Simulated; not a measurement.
# Os2Au6, a composed functional: a self-consistent calculation at fixed positions

Program: an electronic-structure code (development build), plane waves with its own PAW datasets. The cell is a known structure type with other elements put in, then strained and with its atoms displaced. It was generated, and needn't be a real material.

## Input

Lengths are in Å, energies in eV and positions fractional. Keys for the starting density, mixing and convergence are left out.

```yaml
crystal:
  lattice:
    - [5.173055, -0.080112, 0.009533]
    - [-0.080112, 5.253417, -0.179888]
    - [0.009533, -0.179888, 5.186094]
  atoms:
    - { symbol: Os, position: [0.979874, 0.980048, 0.978862] }
    - { symbol: Os, position: [0.480194, 0.514613, 0.491522] }
    - { symbol: Au, position: [0.264759, 0.973147, 0.512345] }
    - { symbol: Au, position: [0.505504, 0.749682, 0.007166] }
    - { symbol: Au, position: [0.787606, 0.013823, 0.479947] }
    - { symbol: Au, position: [0.498234, 0.269483, 0.019549] }
    - { symbol: Au, position: [0.980216, 0.505473, 0.749081] }
    - { symbol: Au, position: [0.035549, 0.505326, 0.257808] }
kpoints:
  mp_grid: { grid: [4, 4, 4], shift: [0.5, 0.0, 0.0] }
magnetization:
  spin_polarized: false
scf:
  occupations: { method: fermi_dirac }
  lower_state_search: "off"
hamiltonian:
  pseudopotentials: { kind: paw }
  xc: { exchange: r2scan, correlation: pbesol }
basis:
  ecutwfc: 500
```

## Result

- Free energy: -101878.6372 eV per cell, -12734.8297 eV per atom (its zero depends on the PAW datasets)
- Energy extrapolated to zero smearing: -101878.4558 eV per cell
- Valence electrons: 146
- k-points at the start of the run: 32
- Spin: not polarised

Electrons near each atom are the smooth valence density's integral over a sphere (radii in Å: Os 1.40, Au 1.40). The spheres may overlap, only waves up to 11 Å⁻¹ are summed, and the values aren't ionic charges.

| Atom | Electrons |
|---|---|
| Os 1 | 14.61 |
| Os 2 | 14.66 |
| Au 3 | 17.99 |
| Au 4 | 17.98 |
| Au 5 | 17.97 |
| Au 6 | 17.93 |
| Au 7 | 17.97 |
| Au 8 | 17.99 |

Long-wave Fourier components of the smooth valence density, as its integral over the cell times exp(-iG·r), in electrons:

| h k l | d, Å | Re | Im |
|---|---|---|---|
| 0 1 0 | 5.242 | -2.29 | 5.35 |
| 0 0 1 | 5.177 | -0.94 | -2.38 |
| 1 0 0 | 5.171 | 1.74 | -1.52 |
| 0 1 -1 | 3.817 | -4.85 | -2.19 |
| 1 -1 0 | 3.739 | -4.57 | 3.24 |
| 1 0 1 | 3.663 | -10.6 | 7.61 |
| 1 0 -1 | 3.655 | -6.12 | -0.48 |
| 1 1 0 | 3.627 | 0.97 | 4.56 |
| 0 1 1 | 3.563 | -7.81 | 0.92 |
| 1 -1 1 | 3.107 | 9.95 | -2.20 |
| 1 1 -1 | 3.037 | -10.5 | 2.56 |
| 1 -1 -1 | 2.961 | -1.53 | -2.05 |
| 1 1 1 | 2.908 | 3.46 | 2.02 |
| 0 2 0 | 2.621 | 35.2 | 3.21 |

This state isn't known to be the ground state.
